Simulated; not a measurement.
# Ni6Se6Sc, BLYP: a self-consistent calculation at fixed positions

Program: an electronic-structure code (development build), plane waves with its own PAW datasets. The cell is a known structure type with other elements put in, at an estimated volume. It was generated, and needn't be a real material.

## Input

Lengths are in Å, energies in eV and positions fractional. Keys for the starting density, mixing and convergence are left out.

```yaml
crystal:
  lattice:
    - [0.0, 0.0, 5.315204]
    - [4.473197, -4.56976, 2.657602]
    - [4.473197, 4.56976, -2.657602]
  atoms:
    - { symbol: Ni, position: [0.5, 0.757, 0.757] }
    - { symbol: Ni, position: [0.5, 0.243, 0.243] }
    - { symbol: Se, position: [0.335, 0.165, 0.835] }
    - { symbol: Se, position: [0.665, 0.835, 0.165] }
    - { symbol: Se, position: [0.0, 0.336, 0.336] }
    - { symbol: Se, position: [0.0, 0.664, 0.664] }
    - { symbol: Sc, position: [0.0, 0.0, 0.0] }
    - { symbol: Se, position: [0.345, 0.655, 0.345] }
    - { symbol: Se, position: [0.655, 0.345, 0.655] }
    - { symbol: Ni, position: [0.5, 0.0, 0.5] }
    - { symbol: Ni, position: [0.0, 0.0, 0.5] }
    - { symbol: Ni, position: [0.5, 0.5, 0.0] }
    - { symbol: Ni, position: [0.0, 0.5, 0.0] }
kpoints:
  mp_grid: { grid: [4, 3, 3], shift: [0.0, 0.0, 0.0] }
magnetization:
  spin_polarized: false
scf:
  occupations: { method: fermi_dirac }
  lower_state_search: "off"
hamiltonian:
  pseudopotentials: { kind: paw }
  xc: blyp
basis:
  ecutwfc: 420
```

## Result

- Free energy: -70112.3836 eV per cell, -5393.2603 eV per atom (its zero depends on the PAW datasets)
- Energy extrapolated to zero smearing: -70112.1496 eV per cell
- Valence electrons: 215
- k-points at the start of the run: 14
- Spin: not polarised

Electrons near each atom are the smooth valence density's integral over a sphere (radii in Å: Ni 1.38, Se 1.40, Sc 1.40). The spheres may overlap, only waves up to 11 Å⁻¹ are summed, and the values aren't ionic charges.

| Atom | Electrons |
|---|---|
| Ni 1 | 17.45 |
| Ni 2 | 17.45 |
| Se 3 | 14.97 |
| Se 4 | 14.97 |
| Se 5 | 14.84 |
| Se 6 | 14.84 |
| Sc 7 | 9.29 |
| Se 8 | 14.90 |
| Se 9 | 14.90 |
| Ni 10 | 17.39 |
| Ni 11 | 17.39 |
| Ni 12 | 17.39 |
| Ni 13 | 17.39 |

Long-wave Fourier components of the smooth valence density, as its integral over the cell times exp(-iG·r), in electrons:

| h k l | d, Å | Re | Im |
|---|---|---|---|
| 0 0 1 | 6.393 | -5.59 | 0.00 |
| 0 1 0 | 6.393 | -5.59 | 0.00 |
| 1 0 0 | 4.595 | -25.2 | 0.00 |
| 1 1 -1 | 4.595 | -25.2 | 0.00 |
| 0 1 -1 | 4.570 | -19.3 | 0.00 |
| 1 0 -1 | 4.570 | -6.81 | 0.00 |
| 1 1 0 | 4.570 | -6.81 | 0.00 |
| 0 1 1 | 4.473 | -45.6 | 0.00 |
| 1 0 1 | 3.231 | -3.76 | 0.00 |
| 1 1 -2 | 3.231 | -3.76 | 0.00 |
| 1 2 -1 | 3.231 | -3.76 | 0.00 |
| 1 -1 0 | 3.231 | -3.76 | 0.00 |
| 1 0 -2 | 3.205 | -0.32 | 0.00 |
| 1 1 1 | 3.205 | -0.32 | 0.00 |

This state isn't known to be the ground state.
